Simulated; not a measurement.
# Ca2Al4, r2SCAN: a self-consistent calculation at fixed positions

Program: an electronic-structure code (development build), plane waves with its own PAW datasets. The cell is disordered. It was generated, and needn't be a real material.

## Input

Lengths are in Å, energies in eV and positions fractional. Keys for the starting density, mixing and convergence are left out.

```yaml
crystal:
  lattice:
    - [5.72927, 0.280761, -1.035038]
    - [0.196096, 4.369907, -0.015353]
    - [0.350188, 0.961967, 5.463335]
  atoms:
    - { symbol: Ca, position: [0.800043, 0.521986, 0.469564] }
    - { symbol: Ca, position: [0.267677, 0.691144, 0.233913] }
    - { symbol: Al, position: [0.045258, 0.269792, 0.953904] }
    - { symbol: Al, position: [0.564972, 0.193129, 0.100478] }
    - { symbol: Al, position: [0.245677, 0.111588, 0.591622] }
    - { symbol: Al, position: [0.81042, 0.80016, 0.917299] }
kpoints:
  mp_grid: { grid: [3, 4, 4], shift: [0.0, 0.5, 0.0] }
magnetization:
  spin_polarized: false
scf:
  occupations: { method: fermi_dirac }
  lower_state_search: "off"
hamiltonian:
  pseudopotentials: { kind: paw }
  xc: r2scan
basis:
  ecutwfc: 500
```

## Result

- Free energy: -5803.2097 eV per cell, -967.2016 eV per atom (its zero depends on the PAW datasets)
- Energy extrapolated to zero smearing: -5803.1522 eV per cell
- Valence electrons: 32
- k-points at the start of the run: 24
- Spin: not polarised

Electrons near each atom are the smooth valence density's integral over a sphere (radii in Å: Ca 1.40, Al 1.40). The spheres may overlap, only waves up to 11 Å⁻¹ are summed, and the values aren't ionic charges.

| Atom | Electrons |
|---|---|
| Ca 1 | 8.54 |
| Ca 2 | 8.66 |
| Al 3 | 2.20 |
| Al 4 | 1.99 |
| Al 5 | 1.89 |
| Al 6 | 2.13 |

Long-wave Fourier components of the smooth valence density, as the integral over the cell of the density times exp(-iG·r), in electrons:

| h k l | d, Å | Re | Im |
|---|---|---|---|
| 1 0 0 | 5.760 | 2.53 | -0.30 |
| 0 0 1 | 5.434 | -3.65 | -8.16 |
| 0 1 0 | 4.281 | -7.94 | 5.42 |
| 1 0 -1 | 4.219 | 3.65 | -6.81 |
| 1 0 1 | 3.731 | -6.50 | -3.56 |
| 0 1 1 | 3.711 | 11.7 | 3.34 |
| 1 1 0 | 3.639 | 1.67 | -4.21 |
| 1 -1 0 | 3.264 | -5.53 | -3.39 |
| 1 1 1 | 3.140 | 3.82 | 0.31 |
| 1 -1 -1 | 3.099 | -0.80 | 0.41 |
| 0 1 -1 | 3.098 | 0.05 | -3.57 |
| 1 1 -1 | 2.919 | 1.81 | 10.6 |
| 2 0 0 | 2.880 | -9.65 | 4.06 |
| 0 0 2 | 2.717 | 0.12 | 0.63 |

This state isn't known to be the ground state.
